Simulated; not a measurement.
# Be2Li2P2, LDA: a self-consistent calculation at fixed positions

Program: an electronic-structure code (development build), plane waves with its own PAW datasets. The cell is strained, with displaced atoms. It was generated, and needn't be a real material. It carries a charge of -1 e.

## Input

Lengths are in Å, energies in eV and positions fractional. Keys for the starting density, mixing and convergence are left out.

```yaml
crystal:
  lattice:
    - [3.58931, 0.019944, -0.056892]
    - [0.019944, 3.753976, 0.00426]
    - [-0.094877, 0.007105, 6.254659]
  atoms:
    - { symbol: Be, position: [0.069271, 0.991607, 0.019827] }
    - { symbol: Be, position: [0.511253, 0.527649, 0.998168] }
    - { symbol: Li, position: [0.490214, 0.003277, 0.662129] }
    - { symbol: Li, position: [0.013399, 0.468299, 0.340237] }
    - { symbol: P, position: [0.525356, 0.054619, 0.203575] }
    - { symbol: P, position: [0.037664, 0.52397, 0.776585] }
kpoints:
  mp_grid: { grid: [5, 5, 3], shift: [0.0, 0.0, 0.0] }
magnetization:
  spin_polarized: false
scf:
  occupations: { method: tetrahedron }
  lower_state_search: "off"
hamiltonian:
  pseudopotentials: { kind: paw }
  xc: lda
total_charge: -1
basis:
  ecutwfc: 420
```

## Result

- Free energy: -2028.0028 eV per cell, -338.0005 eV per atom (its zero depends on the PAW datasets)
- Valence electrons: 21
- k-points at the start of the run: 38
- Spin: not polarised

Electrons near each atom are the smooth valence density's integral over a sphere (radii in Å: Be 1.31, Li 1.40, P 1.39). The spheres may overlap, only waves up to 11 Å⁻¹ are summed, and the values aren't ionic charges.

| Atom | Electrons |
|---|---|
| Be 1 | 2.31 |
| Be 2 | 2.24 |
| Li 3 | 2.81 |
| Li 4 | 2.87 |
| P 5 | 4.88 |
| P 6 | 4.73 |

Long-wave Fourier components of the smooth valence density, as the integral over the cell of the density times exp(-iG·r), in electrons:

| h k l | d, Å | Re | Im |
|---|---|---|---|
| 0 0 1 | 6.252 | 2.12 | -0.03 |
| 0 1 0 | 3.754 | -0.10 | -0.76 |
| 1 0 0 | 3.588 | -0.10 | -0.85 |
| 0 1 1 | 3.222 | -1.09 | -0.64 |
| 0 1 -1 | 3.215 | 1.54 | 1.08 |
| 1 0 -1 | 3.154 | -1.07 | -0.69 |
| 0 0 2 | 3.126 | -3.97 | -0.62 |
| 1 0 1 | 3.071 | 0.36 | 0.36 |
| 1 1 0 | 2.608 | -5.00 | 0.61 |
| 1 -1 0 | 2.580 | -5.11 | 0.03 |
| 1 1 -1 | 2.425 | 1.83 | 0.26 |
| 0 1 2 | 2.405 | 0.10 | -3.45 |
| 1 -1 -1 | 2.405 | 1.48 | -0.23 |
| 0 1 -2 | 2.399 | 0.04 | 4.13 |

This state isn't known to be the ground state.
